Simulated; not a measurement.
# S6Tl4Ge2, a composed functional: a self-consistent calculation at fixed positions

Program: an electronic-structure code (development build), plane waves with its own PAW datasets. The cell is a known structure type with other elements put in, at an estimated volume. It was generated, and needn't be a real material.

## Input

Lengths are in Å, energies in eV and positions fractional. Keys for the starting density, mixing and convergence are left out.

```yaml
crystal:
  lattice:
    - [0.0, 3.726877, 0.0]
    - [11.196659, -1.863438, 0.0]
    - [0.505501, 0.0, -7.157129]
  atoms:
    - { symbol: S, position: [0.087, 0.174, 0.9884] }
    - { symbol: S, position: [0.913, 0.826, 0.0116] }
    - { symbol: Tl, position: [0.5059, 0.0118, 0.7475] }
    - { symbol: Tl, position: [0.4941, 0.9882, 0.2525] }
    - { symbol: Tl, position: [0.3364, 0.6728, 0.7875] }
    - { symbol: Tl, position: [0.6636, 0.3272, 0.2125] }
    - { symbol: Ge, position: [0.1491, 0.2982, 0.7188] }
    - { symbol: Ge, position: [0.8509, 0.7018, 0.2812] }
    - { symbol: S, position: [0.0894, 0.1788, 0.472] }
    - { symbol: S, position: [0.9106, 0.8212, 0.528] }
    - { symbol: S, position: [0.7141, 0.4282, 0.712] }
    - { symbol: S, position: [0.2859, 0.5718, 0.288] }
kpoints:
  mp_grid: { grid: [5, 2, 3], shift: [0.0, 0.0, 0.5] }
magnetization:
  spin_polarized: false
scf:
  occupations: { method: gaussian, width: 0.0272 }
  lower_state_search: "off"
hamiltonian:
  pseudopotentials: { kind: paw }
  xc: { exchange: r2scan, correlation: pbe }
basis:
  ecutwfc: 500
```

## Result

- Free energy: -59872.4004 eV per cell, -4989.3667 eV per atom (its zero depends on the PAW datasets)
- Energy extrapolated to zero smearing: -59872.4004 eV per cell
- Valence electrons: 116
- k-points at the start of the run: 16
- Spin: not polarised

Electrons near each atom are the smooth valence density's integral over a sphere (radii in Å: S 1.32, Tl 1.40, Ge 1.40). The spheres may overlap, only waves up to 11 Å⁻¹ are summed, and the values aren't ionic charges.

| Atom | Electrons |
|---|---|
| S 1 | 5.31 |
| S 2 | 5.31 |
| Tl 3 | 11.17 |
| Tl 4 | 11.17 |
| Tl 5 | 11.16 |
| Tl 6 | 11.16 |
| Ge 7 | 12.99 |
| Ge 8 | 12.99 |
| S 9 | 5.31 |
| S 10 | 5.31 |
| S 11 | 5.28 |
| S 12 | 5.28 |

Long-wave Fourier components of the smooth valence density, as the integral over the cell of the density times exp(-iG·r), in electrons:

| h k l | d, Å | Re | Im |
|---|---|---|---|
| 0 1 0 | 11.169 | 4.95 | 0.00 |
| 0 0 1 | 7.157 | -2.34 | 0.00 |
| 0 1 1 | 6.229 | 10.5 | 0.00 |
| 0 1 -1 | 5.842 | -8.20 | 0.00 |
| 0 2 0 | 5.584 | -16.8 | 0.00 |
| 0 2 1 | 4.561 | -1.60 | 0.00 |
| 0 2 -1 | 4.260 | 1.56 | 0.00 |
| 0 3 0 | 3.723 | 34.2 | 0.00 |
| 1 0 0 | 3.676 | -2.46 | 0.00 |
| 1 -1 0 | 3.676 | -2.46 | 0.00 |
| 0 0 2 | 3.579 | -42.4 | 0.00 |
| 0 1 2 | 3.480 | -4.95 | 0.00 |
| 0 3 1 | 3.402 | -0.45 | 0.00 |
| 0 1 -2 | 3.340 | 18.9 | 0.00 |

This state isn't known to be the ground state.
